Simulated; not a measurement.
# HoAgCs2Cl6, PBE +U: a self-consistent calculation at fixed positions

Program: an electronic-structure code (development build), plane waves with its own PAW datasets. The cell is a known structure type with other elements put in, at an estimated volume. It was generated, and needn't be a real material.

## Input

Lengths are in Å, energies in eV and positions fractional. Keys for the starting density, mixing and convergence are left out.

```yaml
crystal:
  lattice:
    - [0.0, 5.45143733, 5.45143733]
    - [5.45143733, 0.0, 5.45143733]
    - [5.45143733, 5.45143733, 0.0]
  atoms:
    - { symbol: Ho, position: [0.0, 0.0, 0.0], spin: 4.0 }
    - { symbol: Ag, position: [0.5, 0.5, 0.5] }
    - { symbol: Cs, position: [0.25, 0.25, 0.25] }
    - { symbol: Cs, position: [0.75, 0.75, 0.75] }
    - { symbol: Cl, position: [0.752227058, 0.247772942, 0.247772942] }
    - { symbol: Cl, position: [0.247772942, 0.752227058, 0.752227058] }
    - { symbol: Cl, position: [0.247772942, 0.752227058, 0.247772942] }
    - { symbol: Cl, position: [0.752227058, 0.247772942, 0.752227058] }
    - { symbol: Cl, position: [0.247772942, 0.247772942, 0.752227058] }
    - { symbol: Cl, position: [0.752227058, 0.752227058, 0.247772942] }
kpoints:
  mp_grid: { grid: [3, 3, 3], shift: [0.0, 0.0, 0.0] }
magnetization:
  spin_polarized: true
scf:
  occupations: { method: fermi_dirac }
hamiltonian:
  pseudopotentials: { kind: paw }
  xc: pbe
  hubbard:
    projectors: all-electron-ortho-atomic
    sites: [{ species: Ho, l: f, u_eff: 4.98 }]
basis:
  ecutwfc: 420
```

## Result

- Free energy: -36746.2413 eV per cell, -3674.6241 eV per atom (its zero depends on the PAW datasets)
- Energy extrapolated to zero smearing: -36746.2411 eV per cell
- Valence electrons: 100
- k-points at the start of the run: 14 (the crystal's symmetry wasn't imposed)
- Spin: collinear
- Total spin moment of the cell: about 4.0 μB

Electrons near each atom are the smooth valence density's integral over a sphere (radii in Å: Ho 1.40, Ag 1.40, Cs 1.40, Cl 1.28). The spheres may overlap, only waves up to 11 Å⁻¹ are summed, and the values aren't ionic charges. The spin moments are the program's own, from other spheres that don't overlap.

| Atom | Electrons | Spin moment, μB |
|---|---|---|
| Ho 1 | 18.64 | 3.96 |
| Ag 2 | 17.85 | 0.00 |
| Cs 3 | 6.67 | 0.00 |
| Cs 4 | 6.67 | 0.00 |
| Cl 5 | 6.22 | 0.00 |
| Cl 6 | 6.22 | 0.00 |
| Cl 7 | 6.22 | 0.00 |
| Cl 8 | 6.22 | 0.00 |
| Cl 9 | 6.22 | 0.00 |
| Cl 10 | 6.22 | 0.00 |

Eigenvalues of the Hubbard occupation matrices (spin up; spin down):

- Ho 1 4f: 1.00 1.00 1.00 1.00 1.00 1.00 1.00; 0.00 0.02 0.02 0.02 1.00 1.00 1.00

Long-wave Fourier components of the smooth valence density, as its integral over the cell times exp(-iG·r), in electrons:

| h k l | d, Å | Re | Im |
|---|---|---|---|
| 0 1 0 | 6.295 | 1.73 | 0.00 |
| 1 0 0 | 6.295 | 1.73 | 0.00 |
| 1 1 1 | 6.295 | 1.73 | 0.00 |
| 0 0 1 | 6.295 | 1.73 | 0.00 |
| 0 1 1 | 5.451 | 33.4 | 0.00 |
| 1 0 1 | 5.451 | 33.4 | 0.00 |
| 1 1 0 | 5.451 | 33.4 | 0.00 |
| 1 -1 0 | 3.855 | 29.5 | 0.00 |
| 1 2 1 | 3.855 | 29.5 | 0.00 |
| 2 1 1 | 3.855 | 29.5 | 0.00 |
| 0 1 -1 | 3.855 | 29.5 | 0.00 |
| 1 0 -1 | 3.855 | 29.5 | 0.00 |
| 1 1 2 | 3.855 | 29.5 | 0.00 |
| 0 2 1 | 3.287 | 0.57 | 0.00 |

This state isn't known to be the ground state. An open f shell has many self-consistent states, and a run often ends in a higher one.
